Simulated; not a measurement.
# AlAs, PBE: a self-consistent calculation at fixed positions

Program: an electronic-structure code (development build), plane waves with its own PAW datasets. The cell is a known structure type with other elements put in, then strained and with its atoms displaced. It was generated, and needn't be a real material.

## Input

Lengths are in Å, energies in eV and positions fractional. Keys for the starting density, mixing and convergence are left out.

```yaml
crystal:
  lattice:
    - [-0.057723, 2.802677, 2.775316]
    - [2.675851, -0.021772, 2.739365]
    - [2.666759, 2.757635, -0.01268]
  atoms:
    - { symbol: Al, position: [0.991096, 0.9974, 0.979871] }
    - { symbol: As, position: [0.254743, 0.241717, 0.248877] }
kpoints:
  mp_grid: { grid: [6, 6, 6], shift: [0.5, 0.5, 0.0] }
magnetization:
  spin_polarized: false
scf:
  occupations: { method: fermi_dirac }
  lower_state_search: "off"
hamiltonian:
  pseudopotentials: { kind: paw }
  xc: pbe
basis:
  ecutwfc: 420
```

## Result

- Free energy: -5394.4101 eV per cell, -2697.2050 eV per atom (its zero depends on the PAW datasets)
- Energy extrapolated to zero smearing: -5394.4100 eV per cell
- Valence electrons: 18
- k-points at the start of the run: 108
- Spin: not polarised

Electrons near each atom are the smooth valence density's integral over a sphere (radii in Å: Al 1.40, As 1.40). The spheres may overlap, only waves up to 11 Å⁻¹ are summed, and the values aren't ionic charges.

| Atom | Electrons |
|---|---|
| Al 1 | 2.40 |
| As 2 | 14.47 |

Long-wave Fourier components of the smooth valence density, as its integral over the cell times exp(-iG·r), in electrons:

| h k l | d, Å | Re | Im |
|---|---|---|---|
| 1 0 0 | 3.230 | 0.34 | -10.6 |
| 0 1 0 | 3.174 | 1.17 | -10.5 |
| 0 0 1 | 3.161 | 0.68 | -10.4 |
| 1 1 1 | 3.140 | 0.28 | 10.6 |
| 1 0 1 | 2.790 | -9.28 | 0.28 |
| 1 1 0 | 2.763 | -9.21 | -0.20 |
| 0 1 1 | 2.699 | -9.06 | -0.51 |
| 2 1 1 | 1.971 | 6.91 | -0.03 |
| 1 -1 0 | 1.964 | 6.84 | -0.57 |
| 0 1 -1 | 1.956 | 6.81 | 0.32 |
| 1 0 -1 | 1.948 | 6.77 | -0.25 |
| 1 1 2 | 1.917 | 6.68 | 0.21 |
| 1 2 1 | 1.914 | 6.67 | 0.53 |
| 2 0 1 | 1.694 | 0.13 | 5.81 |

This state isn't known to be the ground state.
